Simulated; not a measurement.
# SBr2, r2SCAN: a self-consistent calculation at fixed positions

Program: an electronic-structure code (development build), plane waves with its own PAW datasets. The cell is a known structure type with other elements put in, then strained and with its atoms displaced. It was generated, and needn't be a real material.

## Input

Lengths are in Å, energies in eV and positions fractional. Keys for the starting density, mixing and convergence are left out.

```yaml
crystal:
  lattice:
    - [3.968102, 0.036486, 0.023057]
    - [-1.952453, 3.413513, -0.089423]
    - [0.037884, -0.147784, 6.46206]
  atoms:
    - { symbol: S, position: [0.032645, 0.997127, 0.033454] }
    - { symbol: Br, position: [0.345022, 0.682586, 0.262096] }
    - { symbol: Br, position: [0.730606, 0.343896, 0.727787] }
kpoints:
  mp_grid: { grid: [5, 5, 3], shift: [0.5, 0.5, 0.0] }
magnetization:
  spin_polarized: false
scf:
  occupations: { method: methfessel_paxton, width: 0.2529 }
  lower_state_search: "off"
hamiltonian:
  pseudopotentials: { kind: paw }
  xc: r2scan
basis:
  ecutwfc: 500
```

## Result

- Free energy: -6489.2253 eV per cell, -2163.0751 eV per atom (its zero depends on the PAW datasets)
- Energy extrapolated to zero smearing: -6489.2229 eV per cell
- Valence electrons: 20
- k-points at the start of the run: 38
- Spin: not polarised

Electrons near each atom are the smooth valence density's integral over a sphere (radii in Å: S 1.32, Br 1.40). The spheres may overlap, only waves up to 11 Å⁻¹ are summed, and the values aren't ionic charges.

| Atom | Electrons |
|---|---|
| S 1 | 4.80 |
| Br 2 | 5.86 |
| Br 3 | 5.84 |

Long-wave Fourier components of the smooth valence density, as its integral over the cell times exp(-iG·r), in electrons:

| h k l | d, Å | Re | Im |
|---|---|---|---|
| 0 0 1 | 6.457 | 3.56 | -0.95 |
| 1 0 0 | 3.462 | 0.59 | -0.03 |
| 0 1 0 | 3.429 | -0.35 | 0.30 |
| 1 -1 0 | 3.406 | -1.50 | 0.00 |
| 0 0 2 | 3.228 | -3.67 | -1.56 |
| 0 1 -1 | 3.087 | -2.26 | 1.14 |
| 1 0 -1 | 3.067 | 7.78 | -1.44 |
| 1 -1 1 | 3.055 | 7.08 | -1.67 |
| 1 0 1 | 3.036 | -2.74 | 0.00 |
| 0 1 1 | 2.972 | 7.45 | -0.76 |
| 1 -1 -1 | 2.972 | -1.29 | 0.67 |
| 0 1 -2 | 2.406 | 3.44 | 0.32 |
| 1 -1 2 | 2.383 | 2.74 | -1.11 |
| 1 0 -2 | 2.376 | 1.77 | 0.15 |

This state isn't known to be the ground state.
